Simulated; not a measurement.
# InKRb2F6, BLYP: a self-consistent calculation at fixed positions

Program: an electronic-structure code (development build), plane waves with its own PAW datasets. The cell is disordered. It was generated, and needn't be a real material.

## Input

Lengths are in Å, energies in eV and positions fractional. Keys for the starting density, mixing and convergence are left out.

```yaml
crystal:
  lattice:
    - [6.123706, -1.065828, -1.962363]
    - [-0.487357, 4.728221, -0.457705]
    - [0.327595, 0.194362, 7.106325]
  atoms:
    - { symbol: In, position: [0.302867, 0.736232, 0.453836] }
    - { symbol: K, position: [0.576526, 0.348948, 0.706425] }
    - { symbol: Rb, position: [0.764659, 0.871597, 0.175504] }
    - { symbol: Rb, position: [0.303322, 0.238318, 0.098161] }
    - { symbol: F, position: [0.956494, 0.42421, 0.178884] }
    - { symbol: F, position: [0.128942, 0.698835, 0.131978] }
    - { symbol: F, position: [0.174702, 0.247199, 0.449472] }
    - { symbol: F, position: [0.963593, 0.890505, 0.787786] }
    - { symbol: F, position: [0.723759, 0.356676, 0.388849] }
    - { symbol: F, position: [0.993195, 0.502304, 0.905173] }
kpoints:
  mp_grid: { grid: [3, 4, 3], shift: [0.5, 0.0, 0.0] }
magnetization:
  spin_polarized: false
scf:
  occupations: { method: gaussian, width: 0.0956 }
  lower_state_search: "off"
hamiltonian:
  pseudopotentials: { kind: paw }
  xc: blyp
basis:
  ecutwfc: 420
```

## Result

- Free energy: -18577.8378 eV per cell, -1857.7838 eV per atom (its zero depends on the PAW datasets)
- Energy extrapolated to zero smearing: -18577.8089 eV per cell
- Valence electrons: 82
- k-points at the start of the run: 19
- Spin: not polarised

Electrons near each atom are the smooth valence density's integral over a sphere (radii in Å: In 1.40, K 1.40, Rb 1.40, F 0.96). The spheres may overlap, only waves up to 11 Å⁻¹ are summed, and the values aren't ionic charges.

| Atom | Electrons |
|---|---|
| In 1 | 11.32 |
| K 2 | 7.85 |
| Rb 3 | 7.47 |
| Rb 4 | 7.50 |
| F 5 | 6.65 |
| F 6 | 6.70 |
| F 7 | 6.66 |
| F 8 | 6.54 |
| F 9 | 6.62 |
| F 10 | 6.58 |

Long-wave Fourier components of the smooth valence density, as its integral over the cell times exp(-iG·r), in electrons:

| h k l | d, Å | Re | Im |
|---|---|---|---|
| 0 0 1 | 6.799 | -0.81 | -13.8 |
| 1 0 0 | 6.078 | 14.5 | -6.91 |
| 1 0 -1 | 5.360 | 19.0 | 8.60 |
| 0 1 0 | 4.601 | -12.9 | -1.77 |
| 1 -1 0 | 4.231 | -8.63 | -7.66 |
| 0 1 -1 | 4.090 | -1.46 | 0.14 |
| 1 0 1 | 3.997 | 8.92 | 1.63 |
| 1 -1 -1 | 3.709 | -6.80 | -12.0 |
| 0 1 1 | 3.582 | -0.77 | 6.69 |
| 1 -1 1 | 3.485 | 8.99 | 5.56 |
| 1 0 -2 | 3.413 | -2.47 | -20.8 |
| 0 0 2 | 3.399 | -0.58 | 0.15 |
| 1 1 -1 | 3.308 | -10.8 | 3.19 |
| 1 1 0 | 3.284 | 1.46 | 4.92 |

This state isn't known to be the ground state.
